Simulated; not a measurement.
# CuO6TeBa2, PBE: a self-consistent calculation at fixed positions

Program: an electronic-structure code (development build), plane waves with its own PAW datasets. The cell is strained, with displaced atoms. It was generated, and needn't be a real material.

## Input

Lengths are in Å, energies in eV and positions fractional. Keys for the starting density, mixing and convergence are left out.

```yaml
crystal:
  lattice:
    - [-0.031729, 5.612047, -0.046865]
    - [5.56624, -0.031729, -0.016883]
    - [2.780306, 2.826385, -4.413938]
  atoms:
    - { symbol: Cu, position: [0.993208, 0.003592, 0.994509] }
    - { symbol: O, position: [0.237774, 0.263783, 0.000749] }
    - { symbol: O, position: [0.264851, 0.760337, 0.99864] }
    - { symbol: O, position: [0.759833, 0.749458, 0.995607] }
    - { symbol: O, position: [0.738439, 0.241345, 0.002979] }
    - { symbol: Te, position: [0.503871, 0.505231, 0.997231] }
    - { symbol: O, position: [0.291159, 0.287251, 0.430062] }
    - { symbol: O, position: [0.719872, 0.711373, 0.571854] }
    - { symbol: Ba, position: [0.747573, 0.250595, 0.494386] }
    - { symbol: Ba, position: [0.256941, 0.756923, 0.503057] }
kpoints:
  mp_grid: { grid: [4, 4, 4], shift: [0.5, 0.5, 0.0] }
magnetization:
  spin_polarized: false
scf:
  occupations: { method: fermi_dirac }
  lower_state_search: "off"
hamiltonian:
  pseudopotentials: { kind: paw }
  xc: pbe
basis:
  ecutwfc: 420
```

## Result

- Free energy: -28911.1470 eV per cell, -2891.1147 eV per atom (its zero depends on the PAW datasets)
- Energy extrapolated to zero smearing: -28911.0998 eV per cell
- Valence electrons: 91
- k-points at the start of the run: 32
- Spin: not polarised

Electrons near each atom are the smooth valence density's integral over a sphere (radii in Å: Cu 1.40, O 0.95, Te 1.40, Ba 1.40). The spheres may overlap, only waves up to 11 Å⁻¹ are summed, and the values aren't ionic charges.

| Atom | Electrons |
|---|---|
| Cu 1 | 18.80 |
| O 2 | 5.70 |
| O 3 | 5.71 |
| O 4 | 5.73 |
| O 5 | 5.71 |
| Te 6 | 15.29 |
| O 7 | 5.74 |
| O 8 | 5.76 |
| Ba 9 | 7.40 |
| Ba 10 | 7.40 |

Long-wave Fourier components of the smooth valence density, as its integral over the cell times exp(-iG·r), in electrons:

| h k l | d, Å | Re | Im |
|---|---|---|---|
| 1 0 1 | 4.762 | 2.58 | 1.47 |
| 0 1 1 | 4.711 | 1.53 | 0.41 |
| 1 0 0 | 4.690 | 1.59 | 1.09 |
| 0 1 0 | 4.685 | 2.37 | 0.01 |
| 0 0 1 | 4.381 | 28.3 | 0.80 |
| 1 -1 0 | 3.974 | 26.8 | 1.19 |
| 1 1 1 | 3.929 | 26.8 | 0.38 |
| 1 -1 1 | 2.955 | 21.8 | 2.77 |
| 1 1 2 | 2.949 | 21.6 | 1.15 |
| 1 -1 -1 | 2.933 | 21.6 | 0.97 |
| 1 1 0 | 2.902 | 21.5 | -0.05 |
| 2 0 1 | 2.806 | 20.1 | 0.64 |
| 0 2 1 | 2.783 | 20.0 | -0.03 |
| 1 0 2 | 2.609 | 9.82 | 1.20 |

This state isn't known to be the ground state.
